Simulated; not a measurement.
# Ca2Mn2Bi4, a composed functional: a self-consistent calculation at fixed positions

Program: an electronic-structure code (development build), plane waves with its own PAW datasets. The cell is strained, with displaced atoms. It was generated, and needn't be a real material.

## Input

Lengths are in Å, energies in eV and positions fractional. Keys for the starting density, mixing and convergence are left out.

```yaml
crystal:
  lattice:
    - [4.442759, -0.002159, 0.000995]
    - [-0.002159, 4.436907, 0.004025]
    - [0.002449, 0.00991, 10.914029]
  atoms:
    - { symbol: Ca, position: [0.005421, 0.496527, 0.733196] }
    - { symbol: Ca, position: [0.476935, 0.003181, 0.270908] }
    - { symbol: Mn, position: [0.988127, 0.991149, 0.001029] }
    - { symbol: Mn, position: [0.508124, 0.474097, 0.004184] }
    - { symbol: Bi, position: [0.009388, 0.015623, 0.501695] }
    - { symbol: Bi, position: [0.49703, 0.510734, 0.512399] }
    - { symbol: Bi, position: [0.012921, 0.509219, 0.155318] }
    - { symbol: Bi, position: [0.535181, 0.970867, 0.842306] }
kpoints:
  mp_grid: { grid: [4, 4, 2], shift: [0.5, 0.0, 0.5] }
magnetization:
  spin_polarized: false
scf:
  occupations: { method: fermi_dirac }
  lower_state_search: "off"
hamiltonian:
  pseudopotentials: { kind: paw }
  xc: { exchange: { slater: 0.41, pbe: 0.59 }, correlation: vwn5 }
basis:
  ecutwfc: 420
```

## Result

- Free energy: -60717.1609 eV per cell, -7589.6451 eV per atom (its zero depends on the PAW datasets)
- Energy extrapolated to zero smearing: -60716.9697 eV per cell
- Valence electrons: 110
- k-points at the start of the run: 16
- Spin: not polarised

Electrons near each atom are the smooth valence density's integral over a sphere (radii in Å: Ca 1.40, Mn 1.40, Bi 1.40). The spheres may overlap, only waves up to 11 Å⁻¹ are summed, and the values aren't ionic charges.

| Atom | Electrons |
|---|---|
| Ca 1 | 8.45 |
| Ca 2 | 8.41 |
| Mn 3 | 14.23 |
| Mn 4 | 14.21 |
| Bi 5 | 12.96 |
| Bi 6 | 12.96 |
| Bi 7 | 13.02 |
| Bi 8 | 13.01 |

Long-wave Fourier components of the smooth valence density, as its integral over the cell times exp(-iG·r), in electrons:

| h k l | d, Å | Re | Im |
|---|---|---|---|
| 0 0 1 | 10.914 | 14.3 | 0.93 |
| 0 0 2 | 5.457 | 25.7 | -2.74 |
| 1 0 0 | 4.443 | 0.28 | 0.93 |
| 0 1 0 | 4.437 | -0.06 | 0.65 |
| 1 0 1 | 4.115 | -2.96 | -0.56 |
| 1 0 -1 | 4.114 | 3.72 | 7.16 |
| 0 1 1 | 4.113 | -1.41 | 3.36 |
| 0 1 -1 | 4.108 | 0.94 | -2.49 |
| 0 0 3 | 3.638 | -9.67 | 0.73 |
| 1 0 2 | 3.446 | -2.20 | -16.4 |
| 0 1 2 | 3.446 | -0.93 | 19.1 |
| 1 0 -2 | 3.445 | 2.43 | 19.0 |
| 0 1 -2 | 3.439 | 1.17 | -23.2 |
| 1 -1 0 | 3.141 | 10.4 | 1.81 |

This state isn't known to be the ground state.
